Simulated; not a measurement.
# Sm2S2, r2SCAN: a self-consistent calculation at fixed positions

Program: an electronic-structure code (development build), plane waves with its own PAW datasets. The cell is a known structure type with other elements put in, at an estimated volume. It was generated, and needn't be a real material.

## Input

Lengths are in Å, energies in eV and positions fractional. Keys for the starting density, mixing and convergence are left out.

```yaml
crystal:
  lattice:
    - [6.0769887, 3.03849435, 3.03849435]
    - [3.03849435, 6.0769887, 3.03849435]
    - [3.03849435, 3.03849435, 6.0769887]
  atoms:
    - { symbol: Sm, position: [0.0, 0.0, 0.0], spin: 6.0 }
    - { symbol: Sm, position: [0.5, 0.5, 0.5], spin: 6.0 }
    - { symbol: S, position: [0.25, 0.25, 0.25] }
    - { symbol: S, position: [0.75, 0.75, 0.75] }
kpoints:
  mp_grid: { grid: [5, 5, 5], shift: [0.5, 0.5, 0.5] }
magnetization:
  spin_polarized: true
scf:
  occupations: { method: fermi_dirac }
hamiltonian:
  pseudopotentials: { kind: paw }
  xc: r2scan
basis:
  ecutwfc: 500
```

## Result

- Free energy: -18337.7582 eV per cell, -4584.4395 eV per atom (its zero depends on the PAW datasets)
- Energy extrapolated to zero smearing: -18337.6923 eV per cell
- Valence electrons: 44
- k-points at the start of the run: 63 (the crystal's symmetry wasn't imposed)
- Spin: collinear
- Total spin moment of the cell: about 11.8 μB

Electrons near each atom are the smooth valence density's integral over a sphere (radii in Å: Sm 1.40, S 1.32). The spheres may overlap, only waves up to 11 Å⁻¹ are summed, and the values aren't ionic charges. The spin moments are the program's own, from other spheres that don't overlap.

| Atom | Electrons | Spin moment, μB |
|---|---|---|
| Sm 1 | 13.69 | 5.75 |
| Sm 2 | 13.69 | 5.75 |
| S 3 | 5.36 | -0.06 |
| S 4 | 5.36 | -0.06 |

Long-wave Fourier components of the smooth valence density, as its integral over the cell times exp(-iG·r), in electrons:

| h k l | d, Å | Re | Im |
|---|---|---|---|
| 1 0 1 | 3.509 | 13.2 | 0.00 |
| 2 2 2 | 3.509 | 13.2 | 0.00 |
| 0 1 1 | 3.509 | 13.2 | 0.00 |
| 1 1 0 | 3.509 | 13.2 | 0.00 |
| 2 1 1 | 3.038 | 23.3 | 0.00 |
| 1 1 2 | 3.038 | 23.3 | 0.00 |
| 1 2 1 | 3.038 | 23.3 | 0.00 |
| 0 1 -1 | 2.148 | 13.9 | 0.00 |
| 1 0 -1 | 2.148 | 13.9 | 0.00 |
| 1 -1 0 | 2.148 | 13.9 | 0.00 |
| 3 2 3 | 2.148 | 13.9 | 0.00 |
| 3 3 2 | 2.148 | 13.9 | 0.00 |
| 2 3 3 | 2.148 | 13.9 | 0.00 |
| 2 0 1 | 2.054 | -0.02 | 0.00 |

This state isn't known to be the ground state. An open f shell has many self-consistent states, and a run often ends in a higher one.
